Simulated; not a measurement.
# Mn2Sn2O6, r2SCAN: a self-consistent calculation at fixed positions

Program: an electronic-structure code (development build), plane waves with its own PAW datasets. The cell matches entry 1004021 of the Crystallography Open Database, at 0.997 times its volume per atom.

## Input

Lengths are in Å, energies in eV and positions fractional. Keys for the starting density, mixing and convergence are left out.

```yaml
crystal:
  lattice:
    - [0.0, -3.026145, 4.414947]
    - [2.4984, -1.707493, -4.414947]
    - [3.235129, 1.707493, 4.414947]
  atoms:
    - { symbol: Mn, position: [0.6383, 0.3617, 0.0851] }
    - { symbol: Mn, position: [0.3617, 0.6383, 0.9149] }
    - { symbol: Sn, position: [0.8488, 0.1512, 0.4536] }
    - { symbol: Sn, position: [0.1512, 0.8488, 0.5464] }
    - { symbol: O, position: [0.04, 0.557, 0.744] }
    - { symbol: O, position: [0.443, 0.227, 0.744] }
    - { symbol: O, position: [0.773, 0.96, 0.744] }
    - { symbol: O, position: [0.96, 0.443, 0.256] }
    - { symbol: O, position: [0.557, 0.773, 0.256] }
    - { symbol: O, position: [0.227, 0.04, 0.256] }
kpoints:
  mp_grid: { grid: [4, 4, 4], shift: [0.0, 0.0, 0.5] }
magnetization:
  spin_polarized: false
scf:
  occupations: { method: fermi_dirac, width: 0.0375 }
  lower_state_search: "off"
hamiltonian:
  pseudopotentials: { kind: paw }
  xc: r2scan
basis:
  ecutwfc: 500
```

## Result

- Free energy: -23292.5360 eV per cell, -2329.2536 eV per atom (its zero depends on the PAW datasets)
- Energy extrapolated to zero smearing: -23292.4918 eV per cell
- Valence electrons: 94
- k-points at the start of the run: 12
- Spin: not polarised

Electrons near each atom are the smooth valence density's integral over a sphere (radii in Å: Mn 1.40, Sn 1.40, O 0.95). The spheres may overlap, only waves up to 11 Å⁻¹ are summed, and the values aren't ionic charges.

| Atom | Electrons |
|---|---|
| Mn 1 | 14.19 |
| Mn 2 | 14.19 |
| Sn 3 | 12.67 |
| Sn 4 | 12.67 |
| O 5 | 5.73 |
| O 6 | 5.73 |
| O 7 | 5.73 |
| O 8 | 5.73 |
| O 9 | 5.73 |
| O 10 | 5.73 |

Long-wave Fourier components of the smooth valence density, as its integral over the cell times exp(-iG·r), in electrons:

| h k l | d, Å | Re | Im |
|---|---|---|---|
| 0 0 1 | 4.830 | -0.06 | 0.00 |
| 0 1 0 | 4.415 | -2.05 | 0.00 |
| 1 -1 1 | 4.415 | -2.05 | 0.00 |
| 1 0 0 | 4.415 | -2.05 | 0.00 |
| 1 -1 0 | 3.905 | -14.2 | 0.00 |
| 0 1 -1 | 3.905 | -14.2 | 0.00 |
| 1 0 1 | 3.905 | -14.2 | 0.00 |
| 1 0 -1 | 2.854 | -27.8 | 0.00 |
| 0 1 1 | 2.854 | -27.8 | 0.00 |
| 1 -1 2 | 2.854 | -27.8 | 0.00 |
| 1 -2 1 | 2.676 | 22.2 | 0.00 |
| 2 -1 1 | 2.676 | 22.2 | 0.00 |
| 1 1 0 | 2.676 | 22.2 | 0.00 |
| 1 -1 -1 | 2.457 | 5.94 | 0.00 |

This state isn't known to be the ground state.
